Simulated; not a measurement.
# Pd2YbSi2, PBE: a self-consistent calculation at fixed positions

Program: an electronic-structure code (development build), plane waves with its own PAW datasets. The cell is strained, with displaced atoms. It was generated, and needn't be a real material.

## Input

Lengths are in Å, energies in eV and positions fractional. Keys for the starting density, mixing and convergence are left out.

```yaml
crystal:
  lattice:
    - [0.091565, 4.09367, 0.069322]
    - [4.137699, 0.091565, 0.033866]
    - [2.073835, 2.009109, -4.927909]
  atoms:
    - { symbol: Pd, position: [0.845758, 0.218488, 0.5] }
    - { symbol: Pd, position: [0.239925, 0.792805, 0.478745] }
    - { symbol: Yb, position: [0.024195, 0.081357, 0.909174] }
    - { symbol: Si, position: [0.486473, 0.322209, 0.234797] }
    - { symbol: Si, position: [0.578489, 0.623147, 0.76818] }
kpoints:
  mp_grid: { grid: [5, 5, 4], shift: [0.5, 0.0, 0.0] }
magnetization:
  spin_polarized: false
scf:
  occupations: { method: fermi_dirac }
  lower_state_search: "off"
hamiltonian:
  pseudopotentials: { kind: paw }
  xc: pbe
basis:
  ecutwfc: 420
```

## Result

- Free energy: -29014.1009 eV per cell, -5802.8202 eV per atom (its zero depends on the PAW datasets)
- Energy extrapolated to zero smearing: -29014.0232 eV per cell
- Valence electrons: 68
- k-points at the start of the run: 51
- Spin: not polarised

Electrons near each atom are the smooth valence density's integral over a sphere (radii in Å: Pd 1.40, Yb 1.40, Si 1.40). The spheres may overlap, only waves up to 11 Å⁻¹ are summed, and the values aren't ionic charges.

| Atom | Electrons |
|---|---|
| Pd 1 | 17.78 |
| Pd 2 | 17.78 |
| Yb 3 | 22.21 |
| Si 4 | 3.84 |
| Si 5 | 3.65 |

Long-wave Fourier components of the smooth valence density, as its integral over the cell times exp(-iG·r), in electrons:

| h k l | d, Å | Re | Im |
|---|---|---|---|
| 0 0 1 | 4.977 | -12.5 | 9.03 |
| 0 1 0 | 3.839 | 20.4 | -9.74 |
| 1 0 0 | 3.827 | 23.5 | -4.45 |
| 0 1 1 | 3.798 | 10.8 | 0.42 |
| 1 0 1 | 3.739 | 5.20 | 9.91 |
| 1 1 1 | 2.974 | -3.87 | 3.84 |
| 1 -1 0 | 2.845 | -2.15 | 9.40 |
| 1 0 -1 | 2.619 | 6.35 | -8.20 |
| 0 1 -1 | 2.607 | 1.84 | -12.5 |
| 1 1 0 | 2.593 | 31.6 | -15.3 |
| 0 1 2 | 2.569 | 14.4 | 8.99 |
| 1 0 2 | 2.536 | 17.8 | 10.8 |
| 1 1 2 | 2.514 | 31.8 | 3.37 |
| 0 0 2 | 2.489 | 24.2 | 15.8 |

This state isn't known to be the ground state.
